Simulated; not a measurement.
# Na2Se4Cd2Pd, PBE: a self-consistent calculation at fixed positions

Program: an electronic-structure code (development build), plane waves with its own PAW datasets. The cell is a crystal's, with a point defect. It was generated, and needn't be a real material.

## Input

Lengths are in Å, energies in eV and positions fractional. Keys for the starting density, mixing and convergence are left out.

```yaml
crystal:
  lattice:
    - [5.811992, 3.437937, 0.010695]
    - [-2.026614, 3.59258, 0.013295]
    - [1.935052, 1.171577, 7.171918]
  atoms:
    - { symbol: Na, position: [0.993804, 0.49858, 0.49663] }
    - { symbol: Na, position: [0.495654, 0.007799, 0.499195] }
    - { symbol: Se, position: [0.244605, 0.492395, 0.776229] }
    - { symbol: Se, position: [0.737723, 0.009804, 0.777948] }
    - { symbol: Se, position: [0.257596, 0.00097, 0.215369] }
    - { symbol: Se, position: [0.761338, 0.511015, 0.2133] }
    - { symbol: Cd, position: [0.993113, 0.002134, 0.001848] }
    - { symbol: Cd, position: [0.499291, 0.497525, 0.995454] }
    - { symbol: Pd, position: [0.163026, 0.564137, 0.104315] }
kpoints:
  mp_grid: { grid: [3, 5, 3], shift: [0.5, 0.0, 0.0] }
magnetization:
  spin_polarized: false
scf:
  occupations: { method: fermi_dirac }
  lower_state_search: "off"
hamiltonian:
  pseudopotentials: { kind: paw }
  xc: pbe
basis:
  ecutwfc: 420
```

## Result

- Free energy: -48332.6029 eV per cell, -5370.2892 eV per atom (its zero depends on the PAW datasets)
- Energy extrapolated to zero smearing: -48332.5071 eV per cell
- Valence electrons: 140
- k-points at the start of the run: 23
- Spin: not polarised

Electrons near each atom are the smooth valence density's integral over a sphere (radii in Å: Na 1.40, Se 1.40, Cd 1.40, Pd 1.40). The spheres may overlap, only waves up to 11 Å⁻¹ are summed, and the values aren't ionic charges.

| Atom | Electrons |
|---|---|
| Na 1 | 8.28 |
| Na 2 | 8.24 |
| Se 3 | 15.09 |
| Se 4 | 14.97 |
| Se 5 | 15.35 |
| Se 6 | 15.03 |
| Cd 7 | 18.91 |
| Cd 8 | 19.07 |
| Pd 9 | 18.22 |

Long-wave Fourier components of the smooth valence density, as its integral over the cell times exp(-iG·r), in electrons:

| h k l | d, Å | Re | Im |
|---|---|---|---|
| 0 0 1 | 7.168 | 44.9 | -9.56 |
| 1 0 0 | 6.436 | 8.11 | -13.0 |
| 1 0 1 | 5.725 | -1.76 | -16.5 |
| 1 0 -1 | 4.199 | 13.1 | -2.71 |
| 0 1 0 | 4.124 | -12.9 | 4.07 |
| 1 0 2 | 3.632 | -8.89 | -9.93 |
| 0 1 1 | 3.584 | -4.39 | 10.9 |
| 0 0 2 | 3.584 | 2.69 | -14.2 |
| 0 1 -1 | 3.565 | -14.7 | -2.76 |
| 1 1 0 | 3.500 | 10.1 | 13.5 |
| 1 -1 0 | 3.445 | 2.77 | 7.29 |
| 1 1 1 | 3.380 | 2.52 | 12.3 |
| 2 0 1 | 3.336 | -0.39 | -4.83 |
| 1 -1 1 | 3.314 | -6.94 | 11.6 |

This state isn't known to be the ground state.
